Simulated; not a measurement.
# SbO2La2, PBE: a self-consistent calculation at fixed positions

Program: an electronic-structure code (development build), plane waves with its own PAW datasets. The cell is a known structure type with other elements put in, then strained and with its atoms displaced. It was generated, and needn't be a real material.

## Input

Lengths are in Å, energies in eV and positions fractional. Keys for the starting density, mixing and convergence are left out.

```yaml
crystal:
  lattice:
    - [0.011428, 3.979782, -0.003348]
    - [3.950197, 0.011428, -0.016418]
    - [2.006887, 2.000921, -6.290716]
  atoms:
    - { symbol: Sb, position: [0.949335, 0.019626, 0.036628] }
    - { symbol: O, position: [0.23856, 0.722181, 0.528133] }
    - { symbol: O, position: [0.75227, 0.263934, 0.514537] }
    - { symbol: La, position: [0.350195, 0.296947, 0.313945] }
    - { symbol: La, position: [0.645031, 0.666008, 0.673672] }
kpoints:
  mp_grid: { grid: [5, 5, 3], shift: [0.0, 0.5, 0.5] }
magnetization:
  spin_polarized: false
scf:
  occupations: { method: fermi_dirac }
  lower_state_search: "off"
hamiltonian:
  pseudopotentials: { kind: paw }
  xc: pbe
basis:
  ecutwfc: 420
```

## Result

- Free energy: -20126.4911 eV per cell, -4025.2982 eV per atom (its zero depends on the PAW datasets)
- Energy extrapolated to zero smearing: -20126.4682 eV per cell
- Valence electrons: 49
- k-points at the start of the run: 38
- Spin: not polarised

Electrons near each atom are the smooth valence density's integral over a sphere (radii in Å: Sb 1.40, O 0.95, La 1.40). The spheres may overlap, only waves up to 11 Å⁻¹ are summed, and the values aren't ionic charges.

| Atom | Electrons |
|---|---|
| Sb 1 | 13.19 |
| O 2 | 5.81 |
| O 3 | 5.79 |
| La 4 | 8.40 |
| La 5 | 8.62 |

Long-wave Fourier components of the smooth valence density, as its integral over the cell times exp(-iG·r), in electrons:

| h k l | d, Å | Re | Im |
|---|---|---|---|
| 0 0 1 | 6.281 | -5.76 | -1.71 |
| 1 0 1 | 3.796 | 5.29 | 0.61 |
| 1 0 0 | 3.792 | 3.70 | 3.28 |
| 0 1 1 | 3.777 | 3.52 | -4.97 |
| 0 1 0 | 3.759 | 4.74 | -1.85 |
| 0 0 2 | 3.140 | 11.6 | -7.00 |
| 1 0 2 | 2.887 | 15.7 | -0.43 |
| 0 1 2 | 2.885 | 14.0 | -3.28 |
| 1 0 -1 | 2.882 | 14.0 | 4.17 |
| 0 1 -1 | 2.861 | 17.5 | 1.78 |
| 1 1 1 | 2.812 | 6.88 | 1.45 |
| 1 -1 0 | 2.796 | 5.83 | 3.03 |
| 1 1 2 | 2.573 | 13.2 | -4.04 |
| 1 1 0 | 2.559 | 12.5 | 1.65 |

This state isn't known to be the ground state.
